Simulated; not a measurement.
# Ca2H2I2Cl, a composed functional: a self-consistent calculation at fixed positions

Program: an electronic-structure code (development build), plane waves with its own PAW datasets. The cell is a crystal's, with a point defect. It was generated, and needn't be a real material.

## Input

Lengths are in Å, energies in eV and positions fractional. Keys for the starting density, mixing and convergence are left out.

```yaml
crystal:
  lattice:
    - [4.302966, -0.002723, 0.035742]
    - [-0.002723, 4.280819, -0.017613]
    - [0.078498, -0.038683, 9.422078]
  atoms:
    - { symbol: Ca, position: [0.033704, 0.490416, 0.12301] }
    - { symbol: Ca, position: [0.482534, 0.983688, 0.837767] }
    - { symbol: H, position: [0.948753, 0.985451, 0.974913] }
    - { symbol: H, position: [0.441118, 0.477442, 0.964848] }
    - { symbol: I, position: [0.001758, 0.527774, 0.706786] }
    - { symbol: I, position: [0.469212, 0.999266, 0.354741] }
    - { symbol: Cl, position: [0.978608, 0.014706, 0.534855] }
kpoints:
  mp_grid: { grid: [4, 4, 2], shift: [0.5, 0.0, 0.5] }
magnetization:
  spin_polarized: false
scf:
  occupations: { method: methfessel_paxton, width: 0.0653 }
  lower_state_search: "off"
hamiltonian:
  pseudopotentials: { kind: paw }
  xc: { exchange: b88, correlation: pbe }
basis:
  ecutwfc: 420
```

## Result

- Free energy: -19830.7992 eV per cell, -2832.9713 eV per atom (its zero depends on the PAW datasets)
- Energy extrapolated to zero smearing: -19830.7992 eV per cell
- Valence electrons: 63
- k-points at the start of the run: 16
- Spin: not polarised

Electrons near each atom are the smooth valence density's integral over a sphere (radii in Å: Ca 1.40, H 0.66, I 1.40, Cl 1.28). The spheres may overlap, only waves up to 11 Å⁻¹ are summed, and the values aren't ionic charges.

| Atom | Electrons |
|---|---|
| Ca 1 | 8.25 |
| Ca 2 | 8.35 |
| H 3 | 0.61 |
| H 4 | 0.63 |
| I 5 | 15.16 |
| I 6 | 15.09 |
| Cl 7 | 6.28 |

Long-wave Fourier components of the smooth valence density, as its integral over the cell times exp(-iG·r), in electrons:

| h k l | d, Å | Re | Im |
|---|---|---|---|
| 0 0 1 | 9.421 | -7.16 | 5.96 |
| 0 0 2 | 4.710 | -11.5 | 3.90 |
| 1 0 0 | 4.303 | 5.04 | -4.28 |
| 0 1 0 | 4.281 | 5.22 | 2.10 |
| 1 0 1 | 3.938 | -1.44 | 11.6 |
| 0 1 -1 | 3.909 | -7.23 | 9.98 |
| 1 0 -1 | 3.889 | 3.00 | -12.7 |
| 0 1 1 | 3.885 | -12.7 | -10.3 |
| 1 0 2 | 3.203 | 1.32 | -26.9 |
| 0 1 -2 | 3.181 | 7.00 | -27.2 |
| 0 1 2 | 3.155 | 6.70 | 22.5 |
| 1 0 -2 | 3.151 | -1.74 | 29.2 |
| 0 0 3 | 3.140 | 5.94 | -11.9 |
| 1 -1 0 | 3.036 | -26.1 | -0.91 |

This state isn't known to be the ground state.
